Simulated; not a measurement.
# Ga4Cu2Y2, HSE06: a self-consistent calculation at fixed positions

Program: an electronic-structure code (development build), plane waves with its own PAW datasets. The cell is a known structure type with other elements put in, at an estimated volume. It was generated, and needn't be a real material.

## Input

Lengths are in Å, energies in eV and positions fractional. Keys for the starting density, mixing and convergence are left out.

```yaml
crystal:
  lattice:
    - [2.674985, 2.703863, 0.0]
    - [2.674985, -2.703863, 0.0]
    - [0.0, 0.0, -9.803646]
  atoms:
    - { symbol: Ga, position: [0.25, 0.25, 0.0] }
    - { symbol: Ga, position: [0.75, 0.75, 0.0] }
    - { symbol: Cu, position: [0.25, 0.25, 0.5] }
    - { symbol: Cu, position: [0.75, 0.75, 0.5] }
    - { symbol: "Y", position: [0.25, 0.75, 0.76584] }
    - { symbol: "Y", position: [0.75, 0.25, 0.23416] }
    - { symbol: Ga, position: [0.25, 0.75, 0.3414] }
    - { symbol: Ga, position: [0.75, 0.25, 0.6586] }
kpoints:
  mp_grid: { grid: [4, 4, 1], shift: [0, 0, 0] }
magnetization:
  spin_polarized: false
scf:
  occupations: { method: fermi_dirac, width: 0.0202 }
hamiltonian:
  pseudopotentials: { kind: paw }
  xc: hse06
basis:
  ecutwfc: 420
```

## Result

The hybrid ran on the mesh above. Its free energy and density were then corrected to a 5×5×2 mesh, by adding the change that a PBE run showed between the two meshes.

- Free energy: -36086.1916 eV per cell, -4510.7739 eV per atom (its zero depends on the PAW datasets)
- Valence electrons: 112
- k-points at the start of the run: 7
- Spin: not polarised

Electrons near each atom are the smooth valence density's integral over a sphere (radii in Å: Ga 1.40, Cu 1.40, Y 1.40). The spheres may overlap, only waves up to 11 Å⁻¹ are summed, and the values aren't ionic charges.

| Atom | Electrons |
|---|---|
| Ga 1 | 12.15 |
| Ga 2 | 12.15 |
| Cu 3 | 18.81 |
| Cu 4 | 18.81 |
| Y 5 | 8.93 |
| Y 6 | 8.93 |
| Ga 7 | 12.31 |
| Ga 8 | 12.31 |

Long-wave Fourier components of the smooth valence density, as its integral over the cell times exp(-iG·r), in electrons:

| h k l | d, Å | Re | Im |
|---|---|---|---|
| 0 0 1 | 9.804 | -23.5 | 0.00 |
| 0 0 2 | 4.902 | 31.6 | 0.00 |
| 0 1 1 | 3.546 | 4.27 | 0.00 |
| 0 1 -1 | 3.546 | -4.27 | 0.00 |
| 1 0 1 | 3.546 | -4.27 | 0.00 |
| 1 0 -1 | 3.546 | 4.27 | 0.00 |
| 0 0 3 | 3.268 | 4.21 | 0.00 |
| 0 1 2 | 3.005 | -18.6 | 0.00 |
| 0 1 -2 | 3.005 | 18.6 | 0.00 |
| 1 0 2 | 3.005 | 18.6 | 0.00 |
| 1 0 -2 | 3.005 | -18.6 | 0.00 |
| 1 -1 0 | 2.704 | 18.7 | 0.00 |
| 1 1 0 | 2.675 | -18.6 | 0.00 |
| 1 -1 1 | 2.607 | -2.38 | 0.00 |

This state isn't known to be the ground state.
